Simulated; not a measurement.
# Tm2V2O8, a composed functional: a self-consistent calculation at fixed positions

Program: an electronic-structure code (development build), plane waves with its own PAW datasets. The cell is a known structure type with other elements put in, at an estimated volume. It was generated, and needn't be a real material.

## Input

Lengths are in Å, energies in eV and positions fractional. Keys for the starting density, mixing and convergence are left out.

```yaml
crystal:
  lattice:
    - [-3.6101122, 3.6101122, 3.17943536]
    - [3.6101122, -3.6101122, 3.17943536]
    - [3.6101122, 3.6101122, -3.17943536]
  atoms:
    - { symbol: Tm, position: [0.0, 0.0, 0.0] }
    - { symbol: Tm, position: [0.75, 0.25, 0.5] }
    - { symbol: V, position: [0.5, 0.5, 0.0] }
    - { symbol: V, position: [0.25, 0.75, 0.5] }
    - { symbol: O, position: [0.514, 0.332, 0.182] }
    - { symbol: O, position: [0.082, 0.4, 0.318] }
    - { symbol: O, position: [0.15, 0.332, 0.818] }
    - { symbol: O, position: [0.082, 0.764, 0.682] }
    - { symbol: O, position: [0.236, 0.918, 0.318] }
    - { symbol: O, position: [0.668, 0.486, 0.818] }
    - { symbol: O, position: [0.6, 0.918, 0.682] }
    - { symbol: O, position: [0.668, 0.85, 0.182] }
kpoints:
  mp_grid: { grid: [4, 4, 4], shift: [0.5, 0.5, 0.5] }
magnetization:
  spin_polarized: false
scf:
  occupations: { method: fermi_dirac }
  lower_state_search: "off"
hamiltonian:
  pseudopotentials: { kind: paw }
  xc: { exchange: { b88: 0.87, rpbe: 0.13 }, correlation: pbe }
basis:
  ecutwfc: 420
```

## Result

- Free energy: -36282.4720 eV per cell, -3023.5393 eV per atom (its zero depends on the PAW datasets)
- Energy extrapolated to zero smearing: -36281.9517 eV per cell
- Valence electrons: 120
- k-points at the start of the run: 11
- Spin: not polarised

Electrons near each atom are the smooth valence density's integral over a sphere (radii in Å: Tm 1.40, V 1.40, O 0.95). The spheres may overlap, only waves up to 11 Å⁻¹ are summed, and the values aren't ionic charges.

| Atom | Electrons |
|---|---|
| Tm 1 | 20.71 |
| Tm 2 | 20.71 |
| V 3 | 15.09 |
| V 4 | 15.09 |
| O 5 | 5.73 |
| O 6 | 5.73 |
| O 7 | 5.73 |
| O 8 | 5.73 |
| O 9 | 5.73 |
| O 10 | 5.73 |
| O 11 | 5.73 |
| O 12 | 5.73 |

Long-wave Fourier components of the smooth valence density, as its integral over the cell times exp(-iG·r), in electrons:

| h k l | d, Å | Re | Im |
|---|---|---|---|
| 0 1 0 | 4.772 | 6.61 | -6.61 |
| 0 1 -1 | 4.772 | 6.61 | 6.61 |
| 1 0 0 | 4.772 | 6.61 | 6.61 |
| 1 0 -1 | 4.772 | 6.61 | -6.61 |
| 1 -1 -1 | 3.610 | 59.4 | 0.00 |
| 1 -1 1 | 3.610 | 59.4 | 0.00 |
| 1 -2 0 | 2.879 | 0.23 | -0.23 |
| 0 1 1 | 2.879 | 0.23 | 0.23 |
| 0 1 -2 | 2.879 | 0.23 | -0.23 |
| 1 0 1 | 2.879 | 0.23 | -0.23 |
| 1 0 -2 | 2.879 | 0.23 | 0.23 |
| 1 -2 1 | 2.879 | 0.23 | 0.23 |
| 2 -1 0 | 2.879 | 0.23 | -0.23 |
| 2 -1 -1 | 2.879 | 0.23 | 0.23 |

This state isn't known to be the ground state.
